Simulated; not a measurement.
# CuNa11Cl12, r2SCAN: a self-consistent calculation at fixed positions

Program: an electronic-structure code (development build), plane waves with its own PAW datasets. The cell is a crystal's, with a point defect. It was generated, and needn't be a real material.

## Input

Lengths are in Å, energies in eV and positions fractional. Keys for the starting density, mixing and convergence are left out.

```yaml
crystal:
  lattice:
    - [0.0, 5.61282305, 5.61282305]
    - [5.61282305, 0.0, 5.61282305]
    - [8.41923457, 8.41923457, 0.0]
  atoms:
    - { symbol: Cu, position: [0.0, 0.0, 0.0], spin: 2.0 }
    - { symbol: Na, position: [0.0, 0.0, 0.333333333] }
    - { symbol: Na, position: [0.0, 0.0, 0.666666667] }
    - { symbol: Na, position: [0.0, 0.5, 0.0] }
    - { symbol: Na, position: [0.0, 0.5, 0.333333333] }
    - { symbol: Na, position: [0.0, 0.5, 0.666666667] }
    - { symbol: Na, position: [0.5, 0.0, 0.0] }
    - { symbol: Na, position: [0.5, 0.0, 0.333333333] }
    - { symbol: Na, position: [0.5, 0.0, 0.666666667] }
    - { symbol: Na, position: [0.5, 0.5, 0.0] }
    - { symbol: Na, position: [0.5, 0.5, 0.333333333] }
    - { symbol: Na, position: [0.5, 0.5, 0.666666667] }
    - { symbol: Cl, position: [0.25, 0.25, 0.166666667] }
    - { symbol: Cl, position: [0.25, 0.25, 0.5] }
    - { symbol: Cl, position: [0.251873704, 0.251873704, 0.832084197] }
    - { symbol: Cl, position: [0.251873704, 0.748126296, 0.167915803] }
    - { symbol: Cl, position: [0.25, 0.75, 0.5] }
    - { symbol: Cl, position: [0.251873704, 0.748126296, 0.832084197] }
    - { symbol: Cl, position: [0.748126296, 0.251873704, 0.167915803] }
    - { symbol: Cl, position: [0.75, 0.25, 0.5] }
    - { symbol: Cl, position: [0.748126296, 0.251873704, 0.832084197] }
    - { symbol: Cl, position: [0.748126296, 0.748126296, 0.167915803] }
    - { symbol: Cl, position: [0.75, 0.75, 0.5] }
    - { symbol: Cl, position: [0.75, 0.75, 0.833333333] }
kpoints:
  mp_grid: { grid: [3, 3, 2], shift: [0.0, 0.0, 0.5] }
magnetization:
  spin_polarized: true
scf:
  occupations: { method: fermi_dirac }
hamiltonian:
  pseudopotentials: { kind: paw }
  xc: r2scan
basis:
  ecutwfc: 500
total_charge: 2
```

## Result

- Free energy: -36057.9606 eV per cell, -1502.4150 eV per atom (its zero depends on the PAW datasets)
- Energy extrapolated to zero smearing: -36057.7514 eV per cell
- Valence electrons: 200
- k-points at the start of the run: 6
- Spin: collinear
- Total spin moment of the cell: about 1.2 μB

Electrons near each atom are the smooth valence density's integral over a sphere (radii in Å: Cu 1.40, Na 1.40, Cl 1.28). The spheres may overlap, only waves up to 11 Å⁻¹ are summed, and the values aren't ionic charges. The spin moments are the program's own, from other spheres that don't overlap.

| Atom | Electrons | Spin moment, μB |
|---|---|---|
| Cu 1 | 17.58 | 0.56 |
| Na 2 | 8.23 | 0.00 |
| Na 3 | 8.23 | 0.00 |
| Na 4 | 8.24 | 0.00 |
| Na 5 | 8.24 | 0.00 |
| Na 6 | 8.24 | 0.00 |
| Na 7 | 8.24 | 0.00 |
| Na 8 | 8.24 | 0.00 |
| Na 9 | 8.24 | 0.00 |
| Na 10 | 8.24 | 0.00 |
| Na 11 | 8.24 | 0.00 |
| Na 12 | 8.24 | 0.00 |
| Cl 13 | 6.20 | 0.01 |
| Cl 14 | 6.19 | 0.02 |
| Cl 15 | 6.17 | 0.09 |
| Cl 16 | 6.17 | 0.09 |
| Cl 17 | 6.19 | 0.03 |
| Cl 18 | 6.17 | 0.09 |
| Cl 19 | 6.17 | 0.09 |
| Cl 20 | 6.19 | 0.03 |
| Cl 21 | 6.17 | 0.09 |
| Cl 22 | 6.17 | 0.09 |
| Cl 23 | 6.19 | 0.02 |
| Cl 24 | 6.20 | 0.01 |

Long-wave Fourier components of the smooth valence density, as its integral over the cell times exp(-iG·r), in electrons:

| h k l | d, Å | Re | Im |
|---|---|---|---|
| 0 0 1 | 9.722 | 9.37 | 0.00 |
| 1 1 1 | 6.874 | 9.08 | 0.00 |
| 1 0 0 | 6.481 | 8.99 | 0.00 |
| 0 1 0 | 6.481 | 8.99 | 0.00 |
| 0 1 1 | 6.481 | 9.11 | 0.00 |
| 1 0 1 | 6.481 | 9.11 | 0.00 |
| 1 1 0 | 5.613 | 9.03 | 0.00 |
| 1 1 2 | 5.613 | 8.88 | 0.00 |
| 0 0 2 | 4.861 | 8.67 | 0.00 |
| 1 0 -1 | 4.716 | 8.76 | 0.00 |
| 0 1 -1 | 4.716 | 8.76 | 0.00 |
| 0 1 2 | 4.716 | 8.85 | 0.00 |
| 1 0 2 | 4.716 | 8.85 | 0.00 |
| 1 -1 0 | 3.969 | 8.56 | 0.00 |

This state isn't known to be the ground state.
